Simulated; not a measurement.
# CsZn4As3, a composed functional: a self-consistent calculation at fixed positions

Program: an electronic-structure code (development build), plane waves with its own PAW datasets. The cell is a known structure type with other elements put in, at an estimated volume, with no exact symmetry. It was generated, and needn't be a real material.

## Input

Lengths are in Å, energies in eV and positions fractional. Keys for the starting density, mixing and convergence are left out.

```yaml
crystal:
  lattice:
    - [4.15498765, -0.01577644, 0.01070419]
    - [-0.01577644, 4.15183036, -0.00517419]
    - [0.0270773, -0.0130889, 10.49996255]
  atoms:
    - { symbol: Cs, position: [0.030903, 0.9585, 0.487775] }
    - { symbol: Zn, position: [0.019454, 0.510868, 0.173606] }
    - { symbol: Zn, position: [0.476772, 0.001318, 0.13677] }
    - { symbol: Zn, position: [0.983446, 0.5094, 0.846126] }
    - { symbol: Zn, position: [0.54186, 0.001792, 0.857253] }
    - { symbol: As, position: [0.526205, 0.476459, 0.284636] }
    - { symbol: As, position: [0.548714, 0.512554, 0.704042] }
    - { symbol: As, position: [0.00599, 0.949408, 0.008419] }
kpoints:
  mp_grid: { grid: [4, 4, 2], shift: [0.5, 0.5, 0.5] }
magnetization:
  spin_polarized: false
scf:
  occupations: { method: fermi_dirac }
  lower_state_search: "off"
hamiltonian:
  pseudopotentials: { kind: paw }
  xc: { exchange: b88, correlation: pbe }
basis:
  ecutwfc: 420
```

## Result

- Free energy: -33609.1387 eV per cell, -4201.1423 eV per atom (its zero depends on the PAW datasets)
- Energy extrapolated to zero smearing: -33609.1384 eV per cell
- Valence electrons: 102
- k-points at the start of the run: 16
- Spin: not polarised

Electrons near each atom are the smooth valence density's integral over a sphere (radii in Å: Cs 1.40, Zn 1.40, As 1.40). The spheres may overlap, only waves up to 11 Å⁻¹ are summed, and the values aren't ionic charges.

| Atom | Electrons |
|---|---|
| Cs 1 | 6.71 |
| Zn 2 | 11.42 |
| Zn 3 | 11.37 |
| Zn 4 | 11.31 |
| Zn 5 | 11.24 |
| As 6 | 14.21 |
| As 7 | 14.09 |
| As 8 | 14.30 |

Long-wave Fourier components of the smooth valence density, as its integral over the cell times exp(-iG·r), in electrons:

| h k l | d, Å | Re | Im |
|---|---|---|---|
| 0 0 1 | 10.500 | 25.8 | -2.08 |
| 0 0 2 | 5.250 | -17.5 | -1.00 |
| 1 0 0 | 4.155 | -6.33 | 5.15 |
| 0 1 0 | 4.152 | -7.83 | 5.23 |
| 1 0 1 | 3.870 | 4.35 | -1.30 |
| 0 1 -1 | 3.864 | 17.0 | 3.07 |
| 0 1 1 | 3.858 | 12.7 | 3.14 |
| 1 0 -1 | 3.857 | 17.1 | 0.64 |
| 0 0 3 | 3.500 | -11.4 | 1.40 |
| 1 0 2 | 3.266 | 22.9 | -3.54 |
| 0 1 -2 | 3.260 | 35.3 | 4.78 |
| 0 1 2 | 3.253 | 38.0 | 4.04 |
| 1 0 -2 | 3.250 | 31.1 | -7.18 |
| 1 -1 0 | 2.948 | -1.68 | -10.2 |

This state isn't known to be the ground state.
